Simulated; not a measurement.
# SrHGeGa, PBE0 with spin-orbit coupling: a self-consistent calculation at fixed positions

Program: an electronic-structure code (development build), plane waves with its own PAW datasets. The cell is strained, with displaced atoms. It was generated, and needn't be a real material.

## Input

Lengths are in Å, energies in eV and positions fractional. Keys for the starting density, mixing and convergence are left out.

```yaml
crystal:
  lattice:
    - [4.318424, -0.017776, -0.044655]
    - [-2.174606, 3.645506, 0.144248]
    - [-0.052555, 0.16569, 5.054173]
  atoms:
    - { symbol: Sr, position: [0.002588, 0.977211, 0.018112] }
    - { symbol: H, position: [0.648195, 0.277162, 0.91992] }
    - { symbol: Ge, position: [0.299615, 0.676138, 0.45771] }
    - { symbol: Ga, position: [0.715365, 0.334275, 0.574636] }
kpoints:
  mp_grid: { grid: [3, 3, 2], shift: [0, 0, 0] }
magnetization:
  noncollinear: true
  spin_orbit: true
scf:
  occupations: { method: fermi_dirac }
hamiltonian:
  pseudopotentials: { kind: paw_fr }
  xc: pbe0
basis:
  ecutwfc: 420
```

## Result

The hybrid ran on the mesh above. Its free energy and density were then corrected to a 5×5×4 mesh, by adding the change that a PBE run showed between the two meshes.

- Free energy: -11641.1697 eV per cell, -2910.2924 eV per atom (its zero depends on the PAW datasets)
- Valence electrons: 38
- k-points at the start of the run: 10
- Spin: spinor wavefunctions, with every site's spin moment under 0.01 μB

Electrons near each atom are the smooth valence density's integral over a sphere (radii in Å: Sr 1.40, H 0.66, Ge 1.40, Ga 1.40). The spheres may overlap, only waves up to 11 Å⁻¹ are summed, and the values aren't ionic charges.

| Atom | Electrons |
|---|---|
| Sr 1 | 8.01 |
| H 2 | 0.68 |
| Ge 3 | 13.12 |
| Ga 4 | 12.21 |

Long-wave Fourier components of the smooth valence density, as its integral over the cell times exp(-iG·r), in electrons:

| h k l | d, Å | Re | Im |
|---|---|---|---|
| 0 0 1 | 5.045 | -13.7 | 1.47 |
| 1 -1 0 | 3.723 | -10.1 | -0.71 |
| 1 0 0 | 3.699 | -0.35 | -0.05 |
| 0 1 0 | 3.631 | -4.46 | 1.06 |
| 1 -1 -1 | 3.072 | 12.1 | -0.34 |
| 0 1 1 | 3.044 | 19.2 | -2.90 |
| 1 0 1 | 3.007 | 2.06 | 0.66 |
| 1 0 -1 | 2.960 | 15.4 | 2.26 |
| 1 -1 1 | 2.925 | 21.0 | -4.06 |
| 0 1 -1 | 2.859 | 6.10 | 0.13 |
| 0 0 2 | 2.522 | 16.1 | -2.51 |
| 2 -1 0 | 2.159 | 16.0 | -1.17 |
| 1 -1 -2 | 2.140 | 1.02 | 0.36 |
| 0 1 2 | 2.139 | -10.5 | 2.77 |

This state isn't known to be the ground state.
